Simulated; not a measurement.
# Cl8B8, r2SCAN: a self-consistent calculation at fixed positions

Program: an electronic-structure code (development build), plane waves with its own PAW datasets. The cell is strained, with displaced atoms. It was generated, and needn't be a real material.

## Input

Lengths are in Å, energies in eV and positions fractional. Keys for the starting density, mixing and convergence are left out.

```yaml
crystal:
  lattice:
    - [8.283976, 0.1388, 0.073962]
    - [0.1388, 8.117058, 0.037291]
    - [0.049826, 0.025122, 5.51118]
  atoms:
    - { symbol: Cl, position: [0.989487, 0.272752, 0.207845] }
    - { symbol: Cl, position: [0.219478, 0.507038, 0.697746] }
    - { symbol: Cl, position: [0.993678, 0.724408, 0.207474] }
    - { symbol: Cl, position: [0.787223, 0.508834, 0.701434] }
    - { symbol: Cl, position: [0.50629, 0.21241, 0.299074] }
    - { symbol: Cl, position: [0.72395, 0.989661, 0.806189] }
    - { symbol: Cl, position: [0.501481, 0.779959, 0.286596] }
    - { symbol: Cl, position: [0.271466, 0.014252, 0.823667] }
    - { symbol: B, position: [0.997986, 0.090245, 0.395629] }
    - { symbol: B, position: [0.394268, 0.487518, 0.887742] }
    - { symbol: B, position: [0.99952, 0.886781, 0.405849] }
    - { symbol: B, position: [0.600298, 0.499361, 0.891452] }
    - { symbol: B, position: [0.503617, 0.39467, 0.113429] }
    - { symbol: B, position: [0.899932, 0.993876, 0.609477] }
    - { symbol: B, position: [0.496155, 0.604923, 0.109793] }
    - { symbol: B, position: [0.114806, 0.005645, 0.62721] }
kpoints:
  mp_grid: { grid: [2, 3, 3], shift: [0.5, 0.5, 0.0] }
magnetization:
  spin_polarized: false
scf:
  occupations: { method: fermi_dirac, width: 0.0152 }
  lower_state_search: "off"
hamiltonian:
  pseudopotentials: { kind: paw }
  xc: r2scan
basis:
  ecutwfc: 500
```

## Result

- Free energy: -9926.8995 eV per cell, -620.4312 eV per atom (its zero depends on the PAW datasets)
- Energy extrapolated to zero smearing: -9926.8995 eV per cell
- Valence electrons: 80
- k-points at the start of the run: 9
- Spin: not polarised

Electrons near each atom are the smooth valence density's integral over a sphere (radii in Å: Cl 1.28, B 1.15). The spheres may overlap, only waves up to 11 Å⁻¹ are summed, and the values aren't ionic charges.

| Atom | Electrons |
|---|---|
| Cl 1 | 6.29 |
| Cl 2 | 6.27 |
| Cl 3 | 6.35 |
| Cl 4 | 6.24 |
| Cl 5 | 6.29 |
| Cl 6 | 6.29 |
| Cl 7 | 6.33 |
| Cl 8 | 6.35 |
| B 9 | 3.44 |
| B 10 | 3.21 |
| B 11 | 3.48 |
| B 12 | 3.25 |
| B 13 | 3.35 |
| B 14 | 3.42 |
| B 15 | 3.36 |
| B 16 | 3.22 |

Long-wave Fourier components of the smooth valence density, as its integral over the cell times exp(-iG·r), in electrons:

| h k l | d, Å | Re | Im |
|---|---|---|---|
| 1 0 0 | 8.279 | 0.77 | 0.77 |
| 0 1 0 | 8.113 | 0.78 | 0.56 |
| 1 1 0 | 5.895 | 5.99 | 0.47 |
| 1 -1 0 | 5.699 | 7.39 | -0.51 |
| 0 0 1 | 5.510 | 0.84 | -0.30 |
| 1 0 1 | 4.625 | -6.58 | 0.57 |
| 0 1 1 | 4.577 | -5.28 | -0.86 |
| 1 0 -1 | 4.550 | -7.99 | -1.29 |
| 0 1 -1 | 4.540 | -4.92 | 0.40 |
| 2 0 0 | 4.140 | 10.7 | 0.69 |
| 1 1 1 | 4.064 | -0.41 | -1.92 |
| 0 2 0 | 4.057 | 10.4 | -1.24 |
| 1 1 -1 | 3.988 | 0.27 | -0.27 |
| 1 -1 1 | 3.974 | 0.54 | 1.27 |

This state isn't known to be the ground state.
